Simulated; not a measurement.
# Si6Ag4Li6, PBE: a self-consistent calculation at fixed positions

Program: an electronic-structure code (development build), plane waves with its own PAW datasets. The cell is strained, with displaced atoms. It was generated, and needn't be a real material.

## Input

Lengths are in Å, energies in eV and positions fractional. Keys for the starting density, mixing and convergence are left out.

```yaml
crystal:
  lattice:
    - [6.179561, -0.038018, -0.114573]
    - [-0.038018, 6.175784, 0.002037]
    - [-0.116635, 0.002074, 6.330595]
  atoms:
    - { symbol: Si, position: [0.234897, 0.246655, 0.210429] }
    - { symbol: Si, position: [0.270883, 0.296446, 0.756133] }
    - { symbol: Si, position: [0.725784, 0.732769, 0.745125] }
    - { symbol: Si, position: [0.754944, 0.743252, 0.206252] }
    - { symbol: Ag, position: [0.949937, 0.00518, 0.984428] }
    - { symbol: Ag, position: [0.472422, 0.994391, 0.49391] }
    - { symbol: Ag, position: [0.535641, 0.488308, 0.007141] }
    - { symbol: Ag, position: [0.003542, 0.527709, 0.514894] }
    - { symbol: Li, position: [0.979954, 0.025364, 0.530673] }
    - { symbol: Li, position: [0.520875, 0.031372, 0.010633] }
    - { symbol: Li, position: [0.54615, 0.474021, 0.464441] }
    - { symbol: Li, position: [0.966956, 0.511606, 0.980585] }
    - { symbol: Si, position: [0.226963, 0.778931, 0.254759] }
    - { symbol: Si, position: [0.756417, 0.234524, 0.748291] }
    - { symbol: Li, position: [0.769613, 0.273459, 0.231196] }
    - { symbol: Li, position: [0.262508, 0.740085, 0.765983] }
kpoints:
  mp_grid: { grid: [3, 3, 3], shift: [0.5, 0.0, 0.5] }
magnetization:
  spin_polarized: false
scf:
  occupations: { method: fermi_dirac }
  lower_state_search: "off"
hamiltonian:
  pseudopotentials: { kind: paw }
  xc: pbe
basis:
  ecutwfc: 420
```

## Result

- Free energy: -35404.3918 eV per cell, -2212.7745 eV per atom (its zero depends on the PAW datasets)
- Energy extrapolated to zero smearing: -35404.3174 eV per cell
- Valence electrons: 118
- k-points at the start of the run: 14
- Spin: not polarised

Electrons near each atom are the smooth valence density's integral over a sphere (radii in Å: Si 1.40, Ag 1.40, Li 1.40). The spheres may overlap, only waves up to 11 Å⁻¹ are summed, and the values aren't ionic charges.

| Atom | Electrons |
|---|---|
| Si 1 | 3.11 |
| Si 2 | 3.16 |
| Si 3 | 3.27 |
| Si 4 | 3.35 |
| Ag 5 | 18.37 |
| Ag 6 | 18.17 |
| Ag 7 | 18.39 |
| Ag 8 | 18.18 |
| Li 9 | 2.86 |
| Li 10 | 2.99 |
| Li 11 | 2.87 |
| Li 12 | 3.10 |
| Si 13 | 3.13 |
| Si 14 | 3.35 |
| Li 15 | 2.96 |
| Li 16 | 2.80 |

Long-wave Fourier components of the smooth valence density, as its integral over the cell times exp(-iG·r), in electrons:

| h k l | d, Å | Re | Im |
|---|---|---|---|
| 0 0 1 | 6.327 | 2.08 | 2.14 |
| 1 0 0 | 6.176 | 0.09 | 7.70 |
| 0 1 0 | 6.175 | -0.73 | 0.70 |
| 1 0 -1 | 4.504 | -0.33 | 7.24 |
| 0 1 1 | 4.420 | -0.94 | -4.75 |
| 0 1 -1 | 4.419 | 0.02 | -4.49 |
| 1 -1 0 | 4.394 | -1.55 | -4.55 |
| 1 1 0 | 4.340 | 0.21 | 1.31 |
| 1 0 1 | 4.340 | -0.84 | 14.9 |
| 1 -1 -1 | 3.655 | 50.0 | 4.59 |
| 1 1 -1 | 3.623 | 48.8 | 2.68 |
| 1 -1 1 | 3.565 | 44.9 | 4.16 |
| 1 1 1 | 3.537 | 44.3 | 2.55 |
| 0 0 2 | 3.164 | 48.3 | -1.11 |

This state isn't known to be the ground state.
